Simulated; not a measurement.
# In5CoHoMn2As2Li2, PBE: a self-consistent calculation at fixed positions

Program: an electronic-structure code (development build), plane waves with its own PAW datasets. The cell is a stack of two films. It was generated, and needn't be a real material.

## Input

Lengths are in Å, energies in eV and positions fractional. Keys for the starting density, mixing and convergence are left out.

```yaml
crystal:
  lattice:
    - [4.259172, 0.027691, -0.079086]
    - [-0.027691, -4.302454, 0.014312]
    - [-0.263661, -0.047715, 15.301146]
  atoms:
    - { symbol: In, position: [0.099305, 0.700682, 0.370907] }
    - { symbol: In, position: [0.527587, 0.146619, 0.374335] }
    - { symbol: In, position: [0.07503, 0.691496, 0.049412] }
    - { symbol: In, position: [0.50466, 0.131963, 0.06913] }
    - { symbol: Co, position: [0.543878, 0.73421, 0.486991] }
    - { symbol: In, position: [0.074404, 0.193265, 0.210096] }
    - { symbol: Ho, position: [0.534947, 0.688716, 0.209821] }
    - { symbol: Mn, position: [0.584449, 0.827024, 0.809962] }
    - { symbol: Mn, position: [0.071765, 0.295839, 0.812896] }
    - { symbol: As, position: [0.048421, 0.783974, 0.72808] }
    - { symbol: As, position: [0.573862, 0.216043, 0.91653] }
    - { symbol: Li, position: [0.602289, 0.778094, 0.629981] }
    - { symbol: Li, position: [0.075033, 0.236404, 0.619243] }
kpoints:
  mp_grid: { grid: [4, 4, 2], shift: [0.0, 0.0, 0.5] }
magnetization:
  spin_polarized: false
scf:
  occupations: { method: fermi_dirac }
  lower_state_search: "off"
hamiltonian:
  pseudopotentials: { kind: paw }
  xc: pbe
basis:
  ecutwfc: 420
```

## Result

- Free energy: -62346.8858 eV per cell, -4795.9143 eV per atom (its zero depends on the PAW datasets)
- Energy extrapolated to zero smearing: -62346.3243 eV per cell
- Valence electrons: 169
- k-points at the start of the run: 16
- Spin: not polarised

Electrons near each atom are the smooth valence density's integral over a sphere (radii in Å: In 1.40, Co 1.39, Ho 1.40, Mn 1.40, As 1.40, Li 1.40). The spheres may overlap, only waves up to 11 Å⁻¹ are summed, and the values aren't ionic charges.

| Atom | Electrons |
|---|---|
| In 1 | 11.59 |
| In 2 | 11.61 |
| In 3 | 11.49 |
| In 4 | 11.79 |
| Co 5 | 16.36 |
| In 6 | 11.64 |
| Ho 7 | 19.15 |
| Mn 8 | 14.39 |
| Mn 9 | 14.25 |
| As 10 | 14.29 |
| As 11 | 14.17 |
| Li 12 | 2.93 |
| Li 13 | 2.49 |

Long-wave Fourier components of the smooth valence density, as its integral over the cell times exp(-iG·r), in electrons:

| h k l | d, Å | Re | Im |
|---|---|---|---|
| 0 0 1 | 15.293 | 15.2 | -7.52 |
| 0 0 2 | 7.647 | -21.4 | 17.9 |
| 0 0 3 | 5.098 | -25.1 | -21.9 |
| 0 1 0 | 4.302 | 9.76 | 23.3 |
| 1 0 0 | 4.257 | -22.8 | -1.90 |
| 0 1 1 | 4.148 | 6.38 | -18.2 |
| 1 0 -1 | 4.139 | 6.72 | -17.2 |
| 0 1 -1 | 4.135 | 0.41 | -29.1 |
| 1 0 1 | 4.064 | -2.70 | 16.9 |
| 0 0 4 | 3.823 | 10.5 | -0.60 |
| 1 0 -2 | 3.777 | -17.2 | 16.0 |
| 0 1 2 | 3.759 | 12.3 | -2.35 |
| 0 1 -2 | 3.740 | -13.1 | -8.87 |
| 1 0 2 | 3.664 | -26.6 | -3.05 |

This state isn't known to be the ground state.
